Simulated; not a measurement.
# Cu2Gd2I2, a composed functional: a self-consistent calculation at fixed positions

Program: an electronic-structure code (development build), plane waves with its own PAW datasets. The cell is a known structure type with other elements put in, at an estimated volume. It was generated, and needn't be a real material.

## Input

Lengths are in Å, energies in eV and positions fractional. Keys for the starting density, mixing and convergence are left out.

```yaml
crystal:
  lattice:
    - [4.79293622, 0.0, 0.0]
    - [-2.39646811, 4.15080694, 0.0]
    - [0.0, 0.0, 8.60809951]
  atoms:
    - { symbol: Cu, position: [0.3333, 0.6667, 0.25] }
    - { symbol: Cu, position: [0.6666, 0.3333, 0.75] }
    - { symbol: Gd, position: [0.0, 0.0, 0.0] }
    - { symbol: Gd, position: [0.0, 0.0, 0.5] }
    - { symbol: I, position: [0.3333, 0.6667, 0.75] }
    - { symbol: I, position: [0.6666, 0.3333, 0.25] }
kpoints:
  mp_grid: { grid: [4, 4, 2], shift: [0.0, 0.0, 0.0] }
magnetization:
  spin_polarized: false
scf:
  occupations: { method: fermi_dirac, width: 0.0427 }
  lower_state_search: "off"
hamiltonian:
  pseudopotentials: { kind: paw }
  xc: { exchange: { b88: 0.34, rpbe: 0.66 }, correlation: lyp }
basis:
  ecutwfc: 420
```

## Result

- Free energy: -46978.0094 eV per cell, -7829.6682 eV per atom (its zero depends on the PAW datasets)
- Energy extrapolated to zero smearing: -46977.9721 eV per cell
- Valence electrons: 108
- k-points at the start of the run: 14
- Spin: not polarised

Electrons near each atom are the smooth valence density's integral over a sphere (radii in Å: Cu 1.40, Gd 1.40, I 1.40). The spheres may overlap, only waves up to 11 Å⁻¹ are summed, and the values aren't ionic charges.

| Atom | Electrons |
|---|---|
| Cu 1 | 18.38 |
| Cu 2 | 18.38 |
| Gd 3 | 15.77 |
| Gd 4 | 15.77 |
| I 5 | 15.13 |
| I 6 | 15.13 |

Long-wave Fourier components of the smooth valence density, as its integral over the cell times exp(-iG·r), in electrons:

| h k l | d, Å | Re | Im |
|---|---|---|---|
| 0 0 2 | 4.304 | -32.1 | 0.00 |
| 0 1 0 | 4.151 | -2.82 | 0.00 |
| 1 0 0 | 4.151 | -2.84 | -0.01 |
| 1 -1 0 | 4.151 | -2.84 | -0.01 |
| 0 1 1 | 3.739 | 7.01 | 0.00 |
| 0 1 -1 | 3.739 | -7.01 | 0.00 |
| 1 0 1 | 3.739 | -7.01 | 0.00 |
| 1 0 -1 | 3.739 | 7.01 | 0.00 |
| 1 -1 1 | 3.739 | 7.01 | 0.00 |
| 1 -1 -1 | 3.739 | -7.01 | 0.00 |
| 0 1 2 | 2.988 | 45.7 | 0.00 |
| 0 1 -2 | 2.988 | 45.7 | 0.00 |
| 1 0 2 | 2.988 | 45.7 | 0.01 |
| 1 0 -2 | 2.988 | 45.7 | 0.01 |

A later search on this cell and these settings reached a state 2.0 meV per atom lower, so the state above isn't the ground state.
